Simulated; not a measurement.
# Mn8Au16, r2SCAN: a self-consistent calculation at fixed positions

Program: an electronic-structure code (development build), plane waves with its own PAW datasets. The cell is disordered. It was generated, and needn't be a real material.

## Input

Lengths are in Å, energies in eV and positions fractional. Keys for the starting density, mixing and convergence are left out.

```yaml
crystal:
  lattice:
    - [7.406777, 0.483029, -0.238454]
    - [-0.375002, 6.605633, 1.622375]
    - [0.910622, -1.034179, 8.582044]
  atoms:
    - { symbol: Mn, position: [0.009256, 0.313776, 0.57263] }
    - { symbol: Mn, position: [0.211025, 0.911214, 0.241552] }
    - { symbol: Mn, position: [0.606865, 0.591369, 0.041445] }
    - { symbol: Mn, position: [0.320512, 0.28646, 0.046558] }
    - { symbol: Mn, position: [0.889974, 0.641498, 0.677966] }
    - { symbol: Mn, position: [0.393259, 0.326489, 0.522715] }
    - { symbol: Mn, position: [0.792051, 0.109828, 0.885761] }
    - { symbol: Mn, position: [0.28309, 0.794737, 0.624262] }
    - { symbol: Au, position: [0.136242, 0.05678, 0.802177] }
    - { symbol: Au, position: [0.566316, 0.39203, 0.798044] }
    - { symbol: Au, position: [0.528519, 0.970027, 0.089772] }
    - { symbol: Au, position: [0.66735, 0.076397, 0.520385] }
    - { symbol: Au, position: [0.318144, 0.538309, 0.258987] }
    - { symbol: Au, position: [0.06707, 0.25801, 0.279353] }
    - { symbol: Au, position: [0.283298, 0.74117, 0.983131] }
    - { symbol: Au, position: [0.970731, 0.381407, 0.002568] }
    - { symbol: Au, position: [0.823651, 0.986859, 0.238573] }
    - { symbol: Au, position: [0.718343, 0.492106, 0.457858] }
    - { symbol: Au, position: [0.485747, 0.993045, 0.790763] }
    - { symbol: Au, position: [0.514754, 0.801429, 0.378556] }
    - { symbol: Au, position: [0.218444, 0.44136, 0.773381] }
    - { symbol: Au, position: [0.933694, 0.763195, 0.949051] }
    - { symbol: Au, position: [0.001596, 0.954486, 0.492193] }
    - { symbol: Au, position: [0.964855, 0.629001, 0.240556] }
kpoints:
  mp_grid: { grid: [3, 3, 2], shift: [0.5, 0.0, 0.5] }
magnetization:
  spin_polarized: false
scf:
  occupations: { method: fermi_dirac }
  lower_state_search: "off"
hamiltonian:
  pseudopotentials: { kind: paw }
  xc: r2scan
basis:
  ecutwfc: 500
```

## Result

- Free energy: -241820.8124 eV per cell, -10075.8672 eV per atom (its zero depends on the PAW datasets)
- Energy extrapolated to zero smearing: -241820.0135 eV per cell
- Valence electrons: 424
- k-points at the start of the run: 9
- Spin: not polarised

Electrons near each atom are the smooth valence density's integral over a sphere (radii in Å: Mn 1.40, Au 1.40). The spheres may overlap, only waves up to 11 Å⁻¹ are summed, and the values aren't ionic charges.

| Atom | Electrons |
|---|---|
| Mn 1 | 14.30 |
| Mn 2 | 14.39 |
| Mn 3 | 14.08 |
| Mn 4 | 14.26 |
| Mn 5 | 14.11 |
| Mn 6 | 14.12 |
| Mn 7 | 14.31 |
| Mn 8 | 14.18 |
| Au 9 | 18.03 |
| Au 10 | 17.91 |
| Au 11 | 18.12 |
| Au 12 | 17.96 |
| Au 13 | 18.06 |
| Au 14 | 18.16 |
| Au 15 | 18.08 |
| Au 16 | 18.02 |
| Au 17 | 18.02 |
| Au 18 | 17.94 |
| Au 19 | 18.08 |
| Au 20 | 18.03 |
| Au 21 | 18.10 |
| Au 22 | 18.11 |
| Au 23 | 18.08 |
| Au 24 | 18.07 |

Long-wave Fourier components of the smooth valence density, as its integral over the cell times exp(-iG·r), in electrons:

| h k l | d, Å | Re | Im |
|---|---|---|---|
| 0 0 1 | 8.617 | 13.8 | -1.53 |
| 1 0 0 | 7.410 | 16.3 | -16.6 |
| 0 1 0 | 6.768 | 7.29 | 8.31 |
| 1 0 1 | 5.809 | 2.02 | -26.3 |
| 0 1 1 | 5.645 | 22.2 | 10.8 |
| 1 0 -1 | 5.445 | -6.85 | -6.29 |
| 0 1 -1 | 5.050 | -31.1 | 11.4 |
| 1 -1 0 | 5.015 | -7.68 | 20.0 |
| 1 1 0 | 4.980 | -6.22 | 4.21 |
| 1 1 1 | 4.573 | -24.7 | 12.4 |
| 1 -1 -1 | 4.412 | -43.6 | 9.62 |
| 0 0 2 | 4.308 | 3.29 | 13.1 |
| 1 -1 1 | 4.260 | 21.4 | -6.94 |
| 1 1 -1 | 4.091 | -6.62 | 2.34 |

This state isn't known to be the ground state.
